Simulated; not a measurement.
# O4Ce2H2, PBE: a self-consistent calculation at fixed positions

Program: an electronic-structure code (development build), plane waves with its own PAW datasets. The cell is a known structure type with other elements put in, then strained and with its atoms displaced. It was generated, and needn't be a real material.

## Input

Lengths are in Å, energies in eV and positions fractional. Keys for the starting density, mixing and convergence are left out.

```yaml
crystal:
  lattice:
    - [6.206349, 0.003239, -0.037493]
    - [0.001975, 3.778175, -0.03907]
    - [-1.517908, -0.04476, 4.29014]
  atoms:
    - { symbol: O, position: [0.571096, 0.752434, 0.759319] }
    - { symbol: O, position: [0.430572, 0.244464, 0.243258] }
    - { symbol: Ce, position: [0.192834, 0.74416, 0.32393] }
    - { symbol: Ce, position: [0.811452, 0.254177, 0.672978] }
    - { symbol: O, position: [0.058468, 0.753115, 0.768676] }
    - { symbol: O, position: [0.942594, 0.245761, 0.231788] }
    - { symbol: H, position: [0.584491, 0.747872, 0.9931] }
    - { symbol: H, position: [0.420733, 0.245333, 0.022048] }
kpoints:
  mp_grid: { grid: [3, 5, 4], shift: [0.0, 0.5, 0.5] }
magnetization:
  spin_polarized: false
scf:
  occupations: { method: fermi_dirac }
  lower_state_search: "off"
hamiltonian:
  pseudopotentials: { kind: paw }
  xc: pbe
basis:
  ecutwfc: 420
```

## Result

- Free energy: -15462.3527 eV per cell, -1932.7941 eV per atom (its zero depends on the PAW datasets)
- Energy extrapolated to zero smearing: -15462.0934 eV per cell
- Valence electrons: 50
- k-points at the start of the run: 30
- Spin: not polarised

Electrons near each atom are the smooth valence density's integral over a sphere (radii in Å: O 0.95, Ce 1.40, H 0.66). The spheres may overlap, only waves up to 11 Å⁻¹ are summed, and the values aren't ionic charges.

| Atom | Electrons |
|---|---|
| O 1 | 5.78 |
| O 2 | 5.84 |
| Ce 3 | 9.39 |
| Ce 4 | 9.40 |
| O 5 | 5.68 |
| O 6 | 5.68 |
| H 7 | 0.89 |
| H 8 | 1.00 |

Long-wave Fourier components of the smooth valence density, as its integral over the cell times exp(-iG·r), in electrons:

| h k l | d, Å | Re | Im |
|---|---|---|---|
| 1 0 0 | 5.838 | 5.61 | -0.04 |
| 0 0 1 | 4.280 | -3.44 | -0.14 |
| 1 0 -1 | 4.197 | 9.71 | -0.24 |
| 0 1 0 | 3.778 | 0.10 | 0.01 |
| 1 -1 0 | 3.180 | -8.50 | 0.12 |
| 1 1 0 | 3.163 | 8.16 | -0.10 |
| 1 0 1 | 3.001 | -10.3 | 0.14 |
| 2 0 0 | 2.919 | 6.33 | 0.06 |
| 2 0 -1 | 2.916 | -3.00 | -0.25 |
| 0 1 -1 | 2.862 | 10.3 | 0.24 |
| 1 1 -1 | 2.830 | -6.64 | -0.01 |
| 0 1 1 | 2.804 | -9.97 | 0.08 |
| 1 -1 -1 | 2.786 | 6.16 | -0.17 |
| 1 -1 1 | 2.370 | 1.12 | 0.05 |

This state isn't known to be the ground state.
